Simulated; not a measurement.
# Y3F9, PBE: a self-consistent calculation at fixed positions

Program: an electronic-structure code (development build), plane waves with its own PAW datasets. The cell is disordered. It was generated, and needn't be a real material.

## Input

Lengths are in Å, energies in eV and positions fractional. Keys for the starting density, mixing and convergence are left out.

```yaml
crystal:
  lattice:
    - [6.360765, 0.232222, -0.227172]
    - [-0.577976, 6.033285, -0.095636]
    - [0.001536, 0.041104, 5.035848]
  atoms:
    - { symbol: "Y", position: [0.30807, 0.423762, 0.948241] }
    - { symbol: "Y", position: [0.797112, 0.167307, 0.126528] }
    - { symbol: "Y", position: [0.018615, 0.702744, 0.446949] }
    - { symbol: F, position: [0.431927, 0.005289, 0.879884] }
    - { symbol: F, position: [0.208535, 0.002904, 0.101562] }
    - { symbol: F, position: [0.042767, 0.225798, 0.575917] }
    - { symbol: F, position: [0.665408, 0.589106, 0.168867] }
    - { symbol: F, position: [0.406944, 0.801209, 0.252197] }
    - { symbol: F, position: [0.864379, 0.577884, 0.922247] }
    - { symbol: F, position: [0.673789, 0.883868, 0.654827] }
    - { symbol: F, position: [0.678625, 0.395494, 0.688164] }
    - { symbol: F, position: [0.523642, 0.616158, 0.492239] }
kpoints:
  mp_grid: { grid: [3, 3, 4], shift: [0.5, 0.0, 0.5] }
magnetization:
  spin_polarized: false
scf:
  occupations: { method: fermi_dirac }
  lower_state_search: "off"
hamiltonian:
  pseudopotentials: { kind: paw }
  xc: pbe
basis:
  ecutwfc: 420
```

## Result

- Free energy: -18815.6737 eV per cell, -1567.9728 eV per atom (its zero depends on the PAW datasets)
- Energy extrapolated to zero smearing: -18815.5403 eV per cell
- Valence electrons: 96
- k-points at the start of the run: 18
- Spin: not polarised

Electrons near each atom are the smooth valence density's integral over a sphere (radii in Å: Y 1.40, F 0.96). The spheres may overlap, only waves up to 11 Å⁻¹ are summed, and the values aren't ionic charges.

| Atom | Electrons |
|---|---|
| Y 1 | 8.50 |
| Y 2 | 8.45 |
| Y 3 | 8.51 |
| F 4 | 6.61 |
| F 5 | 6.61 |
| F 6 | 6.61 |
| F 7 | 6.67 |
| F 8 | 6.58 |
| F 9 | 6.62 |
| F 10 | 6.58 |
| F 11 | 6.62 |
| F 12 | 6.56 |

Long-wave Fourier components of the smooth valence density, as its integral over the cell times exp(-iG·r), in electrons:

| h k l | d, Å | Re | Im |
|---|---|---|---|
| 1 0 0 | 6.354 | -7.07 | 8.27 |
| 0 1 0 | 6.051 | -6.09 | 7.66 |
| 0 0 1 | 5.033 | 5.76 | 0.16 |
| 1 -1 0 | 4.516 | 0.89 | -1.42 |
| 1 1 0 | 4.259 | -1.13 | -19.2 |
| 1 0 -1 | 4.015 | 1.09 | -3.91 |
| 0 1 -1 | 3.888 | -5.91 | -5.52 |
| 1 0 1 | 3.879 | -9.80 | -6.51 |
| 0 1 1 | 3.851 | 12.9 | -11.2 |
| 1 -1 -1 | 3.392 | -5.53 | -10.8 |
| 1 -1 1 | 3.332 | -4.15 | -9.24 |
| 1 1 -1 | 3.301 | 2.17 | 12.0 |
| 1 1 1 | 3.203 | -12.8 | -12.6 |
| 2 0 0 | 3.177 | -2.15 | -0.94 |

This state isn't known to be the ground state.
